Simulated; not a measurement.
# Zn10Eu2, PBE: a self-consistent calculation at fixed positions

Program: an electronic-structure code (development build), plane waves with its own PAW datasets. The cell matches entry 1524047 of the Crystallography Open Database, at 1.034 times its volume per atom.

## Input

Lengths are in Å, energies in eV and positions fractional. Keys for the starting density, mixing and convergence are left out.

```yaml
crystal:
  lattice:
    - [5.49797986, 0.0, 0.0]
    - [-2.74898993, 4.76139011, 0.0]
    - [0.0, 0.0, 8.72881408]
  atoms:
    - { symbol: Zn, position: [0.3333, 0.6667, 0.0] }
    - { symbol: Zn, position: [0.3333, 0.6667, 0.5] }
    - { symbol: Zn, position: [0.6666, 0.3333, 0.0] }
    - { symbol: Zn, position: [0.6666, 0.3333, 0.5] }
    - { symbol: Eu, position: [0.0, 0.0, 0.0], spin: 7.0 }
    - { symbol: Eu, position: [0.0, 0.0, 0.5], spin: 7.0 }
    - { symbol: Zn, position: [0.5, 0.0, 0.25] }
    - { symbol: Zn, position: [0.5, 0.0, 0.75] }
    - { symbol: Zn, position: [0.5, 0.5, 0.25] }
    - { symbol: Zn, position: [0.5, 0.5, 0.75] }
    - { symbol: Zn, position: [0.0, 0.5, 0.25] }
    - { symbol: Zn, position: [0.0, 0.5, 0.75] }
kpoints:
  mp_grid: { grid: [4, 4, 2], shift: [0.0, 0.0, 0.0] }
magnetization:
  spin_polarized: true
scf:
  occupations: { method: fermi_dirac }
hamiltonian:
  pseudopotentials: { kind: paw }
  xc: pbe
basis:
  ecutwfc: 420
```

## Result

- Free energy: -50726.3826 eV per cell, -4227.1986 eV per atom (its zero depends on the PAW datasets)
- Energy extrapolated to zero smearing: -50726.2430 eV per cell
- Valence electrons: 154
- k-points at the start of the run: 14
- Spin: collinear
- Total spin moment of the cell: about 14.1 μB

Electrons near each atom are the smooth valence density's integral over a sphere (radii in Å: Zn 1.40, Eu 1.40). The spheres may overlap, only waves up to 11 Å⁻¹ are summed, and the values aren't ionic charges. The spin moments are the program's own, from other spheres that don't overlap.

| Atom | Electrons | Spin moment, μB |
|---|---|---|
| Zn 1 | 11.35 | 0.01 |
| Zn 2 | 11.35 | 0.01 |
| Zn 3 | 11.35 | 0.01 |
| Zn 4 | 11.35 | 0.01 |
| Eu 5 | 14.79 | 6.74 |
| Eu 6 | 14.79 | 6.74 |
| Zn 7 | 11.26 | 0.01 |
| Zn 8 | 11.26 | 0.01 |
| Zn 9 | 11.26 | 0.01 |
| Zn 10 | 11.26 | 0.01 |
| Zn 11 | 11.26 | 0.01 |
| Zn 12 | 11.26 | 0.01 |

Long-wave Fourier components of the smooth valence density, as its integral over the cell times exp(-iG·r), in electrons:

| h k l | d, Å | Re | Im |
|---|---|---|---|
| 1 0 0 | 4.761 | -14.7 | -0.01 |
| 1 -1 0 | 4.761 | -14.7 | -0.01 |
| 0 1 0 | 4.761 | -14.7 | 0.00 |
| 0 0 2 | 4.364 | 5.12 | 0.00 |
| 1 0 2 | 3.217 | 20.5 | -0.01 |
| 1 0 -2 | 3.217 | 20.5 | -0.01 |
| 1 -1 2 | 3.217 | 20.5 | -0.01 |
| 1 -1 -2 | 3.217 | 20.5 | -0.01 |
| 0 1 2 | 3.217 | 20.5 | 0.00 |
| 0 1 -2 | 3.217 | 20.5 | 0.00 |
| 2 -1 0 | 2.749 | 33.8 | 0.02 |
| 1 1 0 | 2.749 | 33.8 | 0.01 |
| 1 -2 0 | 2.749 | 33.8 | 0.01 |
| 2 0 0 | 2.381 | 44.4 | -0.01 |

This state isn't known to be the ground state.
